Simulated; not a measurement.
# BiYInO4, r2SCAN: a self-consistent calculation at fixed positions

Program: an electronic-structure code (development build), plane waves with its own PAW datasets. The cell is a crystal's, with a point defect. It was generated, and needn't be a real material.

## Input

Lengths are in Å, energies in eV and positions fractional. Keys for the starting density, mixing and convergence are left out.

```yaml
crystal:
  lattice:
    - [3.810319, -0.030544, -0.12655]
    - [-0.030544, 3.834635, 0.029615]
    - [-0.310134, 0.072576, 9.419119]
  atoms:
    - { symbol: Bi, position: [0.490712, 0.508978, 0.739232] }
    - { symbol: "Y", position: [0.996015, 0.997085, 0.995983] }
    - { symbol: In, position: [0.993482, 0.009105, 0.505691] }
    - { symbol: O, position: [0.498367, 0.999532, 0.853495] }
    - { symbol: O, position: [0.000343, 0.488367, 0.858149] }
    - { symbol: O, position: [0.484603, 0.996092, 0.141036] }
    - { symbol: O, position: [0.990659, 0.508279, 0.141631] }
kpoints:
  mp_grid: { grid: [5, 5, 2], shift: [0.0, 0.5, 0.5] }
magnetization:
  spin_polarized: false
scf:
  occupations: { method: fermi_dirac, width: 0.0908 }
  lower_state_search: "off"
hamiltonian:
  pseudopotentials: { kind: paw }
  xc: r2scan
total_charge: -1
basis:
  ecutwfc: 500
```

## Result

- Free energy: -24147.5703 eV per cell, -3449.6529 eV per atom (its zero depends on the PAW datasets)
- Energy extrapolated to zero smearing: -24147.5205 eV per cell
- Valence electrons: 64
- k-points at the start of the run: 25
- Spin: not polarised

Electrons near each atom are the smooth valence density's integral over a sphere (radii in Å: Bi 1.40, Y 1.40, In 1.40, O 0.95). The spheres may overlap, only waves up to 11 Å⁻¹ are summed, and the values aren't ionic charges.

| Atom | Electrons |
|---|---|
| Bi 1 | 12.91 |
| Y 2 | 9.08 |
| In 3 | 11.32 |
| O 4 | 5.80 |
| O 5 | 5.79 |
| O 6 | 5.46 |
| O 7 | 5.45 |

Long-wave Fourier components of the smooth valence density, as its integral over the cell times exp(-iG·r), in electrons:

| h k l | d, Å | Re | Im |
|---|---|---|---|
| 0 0 1 | 9.403 | 11.6 | 14.4 |
| 0 0 2 | 4.701 | 1.91 | -2.18 |
| 0 1 0 | 3.834 | 5.96 | 0.19 |
| 1 0 0 | 3.804 | 5.88 | -0.32 |
| 1 0 -1 | 3.610 | -1.84 | 8.52 |
| 0 1 1 | 3.568 | -1.56 | -7.91 |
| 0 1 -1 | 3.532 | -1.70 | 9.00 |
| 1 0 1 | 3.448 | -1.01 | -8.77 |
| 0 0 3 | 3.134 | -17.3 | -6.82 |
| 1 0 -2 | 3.057 | 21.3 | 0.00 |
| 0 1 2 | 2.993 | 21.0 | 0.03 |
| 0 1 -2 | 2.950 | 19.4 | -1.53 |
| 1 0 2 | 2.866 | 19.7 | 1.80 |
| 1 -1 0 | 2.721 | 1.58 | 1.02 |

This state isn't known to be the ground state.
